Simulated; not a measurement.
# Ge2Ru2Tb, PBE: a self-consistent calculation at fixed positions

Program: an electronic-structure code (development build), plane waves with its own PAW datasets. The cell matches entry 1539357 of the Crystallography Open Database, at 1.021 times its volume per atom.

## Input

Lengths are in Å, energies in eV and positions fractional. Keys for the starting density, mixing and convergence are left out.

```yaml
crystal:
  lattice:
    - [0.0, 4.251904, 0.0]
    - [4.251904, 0.0, 0.0]
    - [2.125952, 2.125952, -4.958373]
  atoms:
    - { symbol: Ge, position: [0.38, 0.38, 0.24] }
    - { symbol: Ge, position: [0.62, 0.62, 0.76] }
    - { symbol: Ru, position: [0.75, 0.25, 0.5] }
    - { symbol: Ru, position: [0.25, 0.75, 0.5] }
    - { symbol: Tb, position: [0.0, 0.0, 0.0] }
kpoints:
  mp_grid: { grid: [5, 5, 4], shift: [0.5, 0.5, 0.0] }
magnetization:
  spin_polarized: false
scf:
  occupations: { method: fermi_dirac }
  lower_state_search: "off"
hamiltonian:
  pseudopotentials: { kind: paw }
  xc: pbe
basis:
  ecutwfc: 420
```

## Result

- Free energy: -30288.8685 eV per cell, -6057.7737 eV per atom (its zero depends on the PAW datasets)
- Energy extrapolated to zero smearing: -30288.4080 eV per cell
- Valence electrons: 79
- k-points at the start of the run: 33
- Spin: not polarised

Electrons near each atom are the smooth valence density's integral over a sphere (radii in Å: Ge 1.40, Ru 1.40, Tb 1.40). The spheres may overlap, only waves up to 11 Å⁻¹ are summed, and the values aren't ionic charges.

| Atom | Electrons |
|---|---|
| Ge 1 | 13.45 |
| Ge 2 | 13.45 |
| Ru 3 | 15.28 |
| Ru 4 | 15.28 |
| Tb 5 | 16.81 |

Long-wave Fourier components of the smooth valence density, as its integral over the cell times exp(-iG·r), in electrons:

| h k l | d, Å | Re | Im |
|---|---|---|---|
| 0 0 1 | 4.958 | -9.54 | 0.00 |
| 0 1 0 | 3.908 | -2.26 | 0.00 |
| 0 1 1 | 3.908 | -2.26 | 0.00 |
| 1 0 0 | 3.908 | -2.26 | 0.00 |
| 1 0 1 | 3.908 | -2.26 | 0.00 |
| 1 1 1 | 3.007 | 11.6 | 0.00 |
| 1 -1 0 | 3.007 | 11.6 | 0.00 |
| 0 1 2 | 2.610 | 21.7 | 0.00 |
| 0 1 -1 | 2.610 | 21.7 | 0.00 |
| 1 0 2 | 2.610 | 21.7 | 0.00 |
| 1 0 -1 | 2.610 | 21.7 | 0.00 |
| 1 1 0 | 2.571 | 27.7 | 0.00 |
| 1 1 2 | 2.571 | 27.7 | 0.00 |
| 1 -1 1 | 2.571 | 27.7 | 0.00 |

This state isn't known to be the ground state.
